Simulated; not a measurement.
# YbS2Rb, PBE: a self-consistent calculation at fixed positions

Program: an electronic-structure code (development build), plane waves with its own PAW datasets. The cell is strained, with displaced atoms. It was generated, and needn't be a real material.

## Input

Lengths are in Å, energies in eV and positions fractional. Keys for the starting density, mixing and convergence are left out.

```yaml
crystal:
  lattice:
    - [1.984325, 3.452951, -0.015056]
    - [-2.068973, 3.501822, -0.085228]
    - [0.161356, -2.428113, 7.565529]
  atoms:
    - { symbol: Yb, position: [0.49558, 0.544683, 0.481961] }
    - { symbol: S, position: [0.254349, 0.217294, 0.681867] }
    - { symbol: S, position: [0.821024, 0.745286, 0.333055] }
    - { symbol: Rb, position: [0.052705, 0.971383, 0.969682] }
kpoints:
  mp_grid: { grid: [5, 5, 3], shift: [0.0, 0.5, 0.0] }
magnetization:
  spin_polarized: false
scf:
  occupations: { method: fermi_dirac }
  lower_state_search: "off"
hamiltonian:
  pseudopotentials: { kind: paw }
  xc: pbe
basis:
  ecutwfc: 420
```

## Result

- Free energy: -18872.2110 eV per cell, -4718.0527 eV per atom (its zero depends on the PAW datasets)
- Energy extrapolated to zero smearing: -18872.1050 eV per cell
- Valence electrons: 45
- k-points at the start of the run: 38
- Spin: not polarised

Electrons near each atom are the smooth valence density's integral over a sphere (radii in Å: Yb 1.40, S 1.32, Rb 1.40). The spheres may overlap, only waves up to 11 Å⁻¹ are summed, and the values aren't ionic charges.

| Atom | Electrons |
|---|---|
| Yb 1 | 22.15 |
| S 2 | 5.37 |
| S 3 | 5.48 |
| Rb 4 | 7.49 |

Long-wave Fourier components of the smooth valence density, as the integral over the cell of the density times exp(-iG·r), in electrons:

| h k l | d, Å | Re | Im |
|---|---|---|---|
| 0 0 1 | 7.526 | -19.4 | -0.80 |
| 0 0 2 | 3.763 | 18.5 | 6.51 |
| 0 1 0 | 3.470 | -11.5 | 5.88 |
| 1 1 -1 | 3.450 | -10.6 | 4.58 |
| 1 0 0 | 3.432 | -11.6 | -2.41 |
| 0 1 -1 | 3.418 | 15.1 | -7.84 |
| 1 0 -1 | 3.298 | 15.3 | -2.65 |
| 1 1 0 | 3.296 | 15.4 | -4.33 |
| 1 1 -2 | 2.998 | 22.4 | -9.75 |
| 1 0 1 | 2.973 | 24.2 | 0.51 |
| 0 1 1 | 2.938 | 24.2 | -0.94 |
| 0 1 -2 | 2.846 | -6.46 | 7.77 |
| 1 0 -2 | 2.729 | -9.40 | 0.23 |
| 1 1 1 | 2.717 | -8.59 | 1.78 |

This state isn't known to be the ground state.
